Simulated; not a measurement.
# Pt, PBE: a self-consistent calculation at fixed positions

Program: an electronic-structure code (development build), plane waves with its own PAW datasets. The system is an isolated atom, molecule or cluster in a periodic box.

## Input

Lengths are in Å, energies in eV and positions fractional. Keys for the starting density, mixing and convergence are left out.

```yaml
crystal:
  lattice:
    - [6.492732, 0.0, 0.0]
    - [0.0, 6.571358, 0.0]
    - [0.0, 0.0, 6.71971]
  atoms:
    - { symbol: Pt, position: [0.493424, 0.65728, 0.241026] }
kpoints:
  mp_grid: { grid: [1, 1, 1], shift: [0.0, 0.0, 0.0] }
magnetization:
  spin_polarized: false
scf:
  occupations: { method: fermi_dirac }
  lower_state_search: "off"
hamiltonian:
  pseudopotentials: { kind: paw }
  xc: pbe
basis:
  ecutwfc: 420
```

## Result

- Free energy: -12517.5165 eV per cell, -12517.5165 eV per atom (its zero depends on the PAW datasets)
- Energy extrapolated to zero smearing: -12517.3039 eV per cell
- Valence electrons: 18
- k-points at the start of the run: 1
- Spin: not polarised

Electrons near each atom are the smooth valence density's integral over a sphere (radii in Å: Pt 1.40). The spheres may overlap, only waves up to 11 Å⁻¹ are summed, and the values aren't ionic charges.

| Atom | Electrons |
|---|---|
| Pt 1 | 16.46 |

Long-wave Fourier components of the smooth valence density, as its integral over the cell times exp(-iG·r), in electrons:

| h k l | d, Å | Re | Im |
|---|---|---|---|
| 0 0 1 | 6.720 | 0.91 | -16.1 |
| 0 1 0 | 6.571 | -8.80 | 13.4 |
| 1 0 0 | 6.493 | -15.9 | -0.66 |
| 0 1 1 | 4.698 | 11.6 | 8.60 |
| 0 1 -1 | 4.698 | -12.5 | -7.24 |
| 1 0 1 | 4.669 | -1.40 | 14.3 |
| 1 0 -1 | 4.669 | -0.22 | -14.4 |
| 1 1 0 | 4.619 | 8.36 | -11.6 |
| 1 -1 0 | 4.619 | 7.37 | 12.3 |
| 1 1 1 | 3.806 | -10.1 | -8.16 |
| 1 1 -1 | 3.806 | 10.9 | 6.98 |
| 1 -1 1 | 3.806 | 11.5 | -6.05 |
| 1 -1 -1 | 3.806 | -10.7 | 7.30 |
| 0 0 2 | 3.360 | -11.9 | -1.35 |

This state isn't known to be the ground state.
